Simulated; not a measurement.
# SmB2Pd6, PBE: a self-consistent calculation at fixed positions

Program: an electronic-structure code (development build), plane waves with its own PAW datasets. The cell is a crystal's, with a point defect. It was generated, and needn't be a real material.

## Input

Lengths are in Å, energies in eV and positions fractional. Keys for the starting density, mixing and convergence are left out.

```yaml
crystal:
  lattice:
    - [8.32581, 0.180829, -0.025434]
    - [0.090414, 4.181551, -0.026851]
    - [-0.012717, -0.026851, 4.127974]
  atoms:
    - { symbol: Sm, position: [0.498725, 0.992298, 0.010903] }
    - { symbol: B, position: [0.245525, 0.50382, 0.499667] }
    - { symbol: B, position: [0.752314, 0.501265, 0.508868] }
    - { symbol: Pd, position: [0.99667, 0.50277, 0.506416] }
    - { symbol: Pd, position: [0.501329, 0.510685, 0.499795] }
    - { symbol: Pd, position: [0.251483, 0.001527, 0.499295] }
    - { symbol: Pd, position: [0.747798, 0.001253, 0.51198] }
    - { symbol: Pd, position: [0.245455, 0.503166, 0.009065] }
    - { symbol: Pd, position: [0.750914, 0.505493, 0.993239] }
kpoints:
  mp_grid: { grid: [2, 4, 4], shift: [0.5, 0.5, 0.5] }
magnetization:
  spin_polarized: false
scf:
  occupations: { method: fermi_dirac }
  lower_state_search: "off"
hamiltonian:
  pseudopotentials: { kind: paw }
  xc: pbe
basis:
  ecutwfc: 420
```

## Result

- Free energy: -50391.3976 eV per cell, -5599.0442 eV per atom (its zero depends on the PAW datasets)
- Energy extrapolated to zero smearing: -50390.9666 eV per cell
- Valence electrons: 130
- k-points at the start of the run: 16
- Spin: not polarised

Electrons near each atom are the smooth valence density's integral over a sphere (radii in Å: Sm 1.40, B 1.15, Pd 1.40). The spheres may overlap, only waves up to 11 Å⁻¹ are summed, and the values aren't ionic charges.

| Atom | Electrons |
|---|---|
| Sm 1 | 13.86 |
| B 2 | 3.37 |
| B 3 | 3.44 |
| Pd 4 | 17.40 |
| Pd 5 | 17.62 |
| Pd 6 | 17.49 |
| Pd 7 | 17.50 |
| Pd 8 | 17.51 |
| Pd 9 | 17.53 |

Long-wave Fourier components of the smooth valence density, as its integral over the cell times exp(-iG·r), in electrons:

| h k l | d, Å | Re | Im |
|---|---|---|---|
| 1 0 0 | 8.320 | -14.1 | 0.39 |
| 0 1 0 | 4.178 | -21.0 | 2.34 |
| 2 0 0 | 4.160 | -21.0 | -0.29 |
| 0 0 1 | 4.128 | -20.9 | 0.69 |
| 1 1 0 | 3.800 | -11.6 | -1.67 |
| 1 0 -1 | 3.706 | -7.03 | -1.66 |
| 1 0 1 | 3.689 | -12.1 | 0.81 |
| 1 -1 0 | 3.671 | -10.9 | 0.68 |
| 2 1 0 | 3.014 | -11.9 | 1.24 |
| 0 1 -1 | 2.955 | -11.8 | 0.35 |
| 2 0 -1 | 2.938 | -11.7 | 0.33 |
| 2 0 1 | 2.922 | -11.7 | -1.39 |
| 0 1 1 | 2.918 | -11.7 | 0.09 |
| 2 -1 0 | 2.886 | -11.6 | -0.61 |

This state isn't known to be the ground state.
